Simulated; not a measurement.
# CdNi3N, r2SCAN: a self-consistent calculation at fixed positions

Program: an electronic-structure code (development build), plane waves with its own PAW datasets. The cell is a known structure type with other elements put in, at an estimated volume. It was generated, and needn't be a real material.

## Input

Lengths are in Å, energies in eV and positions fractional. Keys for the starting density, mixing and convergence are left out.

```yaml
crystal:
  lattice:
    - [3.827852, 0.0, 0.0]
    - [0.0, 3.827852, 0.0]
    - [0.0, 0.0, 3.827852]
  atoms:
    - { symbol: Cd, position: [0.0, 0.0, 0.0] }
    - { symbol: Ni, position: [0.0, 0.5, 0.5] }
    - { symbol: Ni, position: [0.5, 0.0, 0.5] }
    - { symbol: Ni, position: [0.5, 0.5, 0.0] }
    - { symbol: "N", position: [0.5, 0.5, 0.5] }
kpoints:
  mp_grid: { grid: [5, 5, 5], shift: [0.0, 0.0, 0.0] }
magnetization:
  spin_polarized: false
scf:
  occupations: { method: tetrahedron }
  lower_state_search: "off"
hamiltonian:
  pseudopotentials: { kind: paw }
  xc: r2scan
basis:
  ecutwfc: 500
```

## Result

- Free energy: -26189.3527 eV per cell, -5237.8705 eV per atom (its zero depends on the PAW datasets)
- Valence electrons: 79
- k-points at the start of the run: 10
- Spin: not polarised

Electrons near each atom are the smooth valence density's integral over a sphere (radii in Å: Cd 1.40, Ni 1.38, N 1.02). The spheres may overlap, only waves up to 11 Å⁻¹ are summed, and the values aren't ionic charges.

| Atom | Electrons |
|---|---|
| Cd 1 | 19.10 |
| Ni 2 | 18.21 |
| Ni 3 | 18.21 |
| Ni 4 | 18.21 |
| N 5 | 5.10 |

Long-wave Fourier components of the smooth valence density, as its integral over the cell times exp(-iG·r), in electrons:

| h k l | d, Å | Re | Im |
|---|---|---|---|
| 0 0 1 | 3.828 | -3.43 | 0.00 |
| 0 1 0 | 3.828 | -3.43 | 0.00 |
| 1 0 0 | 3.828 | -3.43 | 0.00 |
| 0 1 1 | 2.707 | 2.53 | 0.00 |
| 0 1 -1 | 2.707 | 2.53 | 0.00 |
| 1 0 1 | 2.707 | 2.53 | 0.00 |
| 1 0 -1 | 2.707 | 2.53 | 0.00 |
| 1 1 0 | 2.707 | 2.53 | 0.00 |
| 1 -1 0 | 2.707 | 2.53 | 0.00 |
| 1 1 1 | 2.210 | 42.0 | 0.00 |
| 1 1 -1 | 2.210 | 42.0 | 0.00 |
| 1 -1 1 | 2.210 | 42.0 | 0.00 |
| 1 -1 -1 | 2.210 | 42.0 | 0.00 |
| 0 0 2 | 1.914 | 41.0 | 0.00 |

This state isn't known to be the ground state.
